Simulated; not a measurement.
# ReS3, PBE with spin-orbit coupling: a self-consistent calculation at fixed positions

Program: an electronic-structure code (development build), plane waves with its own PAW datasets. The cell is a known structure type with other elements put in, then strained and with its atoms displaced. It was generated, and needn't be a real material.

## Input

Lengths are in Å, energies in eV and positions fractional. Keys for the starting density, mixing and convergence are left out.

```yaml
crystal:
  lattice:
    - [4.706798, -0.001084, 0.003507]
    - [-0.001084, 4.683152, 0.001459]
    - [0.003507, 0.001459, 4.684116]
  atoms:
    - { symbol: Re, position: [0.02993, 0.068342, 0.002889], spin: 2, spin_axis: [0.00075, 0.00031, 1.0] }
    - { symbol: S, position: [0.500128, 0.009999, 0.016499] }
    - { symbol: S, position: [0.018092, 0.517274, 0.04006] }
    - { symbol: S, position: [0.995956, 0.984928, 0.522988] }
kpoints:
  mp_grid: { grid: [4, 4, 4], shift: [0.0, 0.0, 0.0] }
magnetization:
  noncollinear: true
  spin_orbit: true
scf:
  occupations: { method: fermi_dirac }
hamiltonian:
  pseudopotentials: { kind: paw_fr }
  xc: pbe
basis:
  ecutwfc: 420
```

## Result

- Free energy: -13600.0334 eV per cell, -3400.0084 eV per atom (its zero depends on the PAW datasets)
- Energy extrapolated to zero smearing: -13599.9752 eV per cell
- Valence electrons: 33
- k-points at the start of the run: 64
- Spin: spinor wavefunctions, with every site's spin moment under 0.01 μB

Electrons near each atom are the smooth valence density's integral over a sphere (radii in Å: Re 1.40, S 1.32). The spheres may overlap, only waves up to 11 Å⁻¹ are summed, and the values aren't ionic charges.

| Atom | Electrons |
|---|---|
| Re 1 | 13.91 |
| S 2 | 5.37 |
| S 3 | 5.47 |
| S 4 | 5.34 |

Long-wave Fourier components of the smooth valence density, as its integral over the cell times exp(-iG·r), in electrons:

| h k l | d, Å | Re | Im |
|---|---|---|---|
| 1 0 0 | 4.707 | 15.3 | -2.52 |
| 0 0 1 | 4.684 | 15.4 | -1.05 |
| 0 1 0 | 4.683 | 14.5 | -4.19 |
| 1 0 1 | 3.323 | 5.54 | -2.25 |
| 1 -1 0 | 3.321 | 5.68 | 1.81 |
| 1 1 0 | 3.319 | 4.28 | -4.11 |
| 1 0 -1 | 3.318 | 5.79 | -2.03 |
| 0 1 1 | 3.313 | 5.17 | -3.23 |
| 0 1 -1 | 3.311 | 5.27 | -4.69 |
| 1 1 1 | 2.710 | -0.33 | -3.06 |
| 1 -1 1 | 2.710 | 0.82 | 2.76 |
| 1 -1 -1 | 2.708 | 0.73 | 0.85 |
| 1 1 -1 | 2.706 | -0.34 | -4.97 |
| 2 0 0 | 2.353 | 9.96 | -2.46 |

This state isn't known to be the ground state.
